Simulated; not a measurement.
# Mo2B4Cd2Cl2O2H2, PBEsol: a self-consistent calculation at fixed positions

Program: an electronic-structure code (development build), plane waves with its own PAW datasets. The cell is a stack of two films. It was generated, and needn't be a real material.

## Input

Lengths are in Å, energies in eV and positions fractional. Keys for the starting density, mixing and convergence are left out.

```yaml
crystal:
  lattice:
    - [3.32566, -0.002079, 0.00092]
    - [1.664629, -2.881708, 0.000871]
    - [0.004882, -0.002522, 17.679182]
  atoms:
    - { symbol: Mo, position: [0.433769, 0.655809, 0.105563] }
    - { symbol: Mo, position: [0.431908, 0.695603, 0.245454] }
    - { symbol: B, position: [0.758093, 0.024854, 0.035033] }
    - { symbol: B, position: [0.72151, 0.058595, 0.169879] }
    - { symbol: B, position: [0.125379, 0.291438, 0.039268] }
    - { symbol: B, position: [0.108555, 0.320245, 0.177292] }
    - { symbol: Cd, position: [0.855076, 0.499821, 0.710461] }
    - { symbol: Cd, position: [0.227394, 0.838748, 0.360094] }
    - { symbol: Cl, position: [0.877593, 0.495538, 0.927862] }
    - { symbol: Cl, position: [0.208583, 0.846471, 0.592429] }
    - { symbol: O, position: [0.632349, 0.144356, 0.772803] }
    - { symbol: O, position: [0.617986, 0.118151, 0.430149] }
    - { symbol: H, position: [0.561476, 0.125702, 0.709048] }
    - { symbol: H, position: [0.58227, 0.112376, 0.363965] }
kpoints:
  mp_grid: { grid: [6, 6, 1], shift: [0.5, 0.0, 0.0] }
magnetization:
  spin_polarized: false
scf:
  occupations: { method: fermi_dirac, width: 0.1063 }
  lower_state_search: "off"
hamiltonian:
  pseudopotentials: { kind: paw }
  xc: pbesol
basis:
  ecutwfc: 420
```

## Result

- Free energy: -30039.8469 eV per cell, -2145.7033 eV per atom (its zero depends on the PAW datasets)
- Energy extrapolated to zero smearing: -30039.7868 eV per cell
- Valence electrons: 108
- k-points at the start of the run: 18
- Spin: not polarised

Electrons near each atom are the smooth valence density's integral over a sphere (radii in Å: Mo 1.40, B 1.15, Cd 1.40, Cl 1.28, O 0.95, H 0.66). The spheres may overlap, only waves up to 11 Å⁻¹ are summed, and the values aren't ionic charges.

| Atom | Electrons |
|---|---|
| Mo 1 | 13.72 |
| Mo 2 | 13.50 |
| B 3 | 2.98 |
| B 4 | 3.48 |
| B 5 | 3.18 |
| B 6 | 3.44 |
| Cd 7 | 19.01 |
| Cd 8 | 19.48 |
| Cl 9 | 6.14 |
| Cl 10 | 6.09 |
| O 11 | 5.65 |
| O 12 | 5.59 |
| H 13 | 0.80 |
| H 14 | 0.81 |

Long-wave Fourier components of the smooth valence density, as its integral over the cell times exp(-iG·r), in electrons:

| h k l | d, Å | Re | Im |
|---|---|---|---|
| 0 0 1 | 17.679 | -2.86 | -14.4 |
| 0 0 2 | 8.840 | -24.4 | -4.91 |
| 0 0 3 | 5.893 | 20.2 | -22.9 |
| 0 0 4 | 4.420 | -5.78 | 8.44 |
| 0 0 5 | 3.536 | -6.32 | 15.5 |
| 0 0 6 | 2.946 | -16.3 | -16.3 |
| 1 1 0 | 2.882 | 14.4 | -17.5 |
| 0 1 0 | 2.881 | -6.05 | 16.7 |
| 1 0 0 | 2.879 | -5.95 | -2.34 |
| 1 1 1 | 2.845 | -7.46 | -24.5 |
| 1 1 -1 | 2.844 | -3.61 | 21.8 |
| 0 1 1 | 2.843 | 7.58 | -16.6 |
| 0 1 -1 | 2.843 | -28.5 | 8.80 |
| 1 0 1 | 2.841 | -28.5 | 21.9 |

This state isn't known to be the ground state.
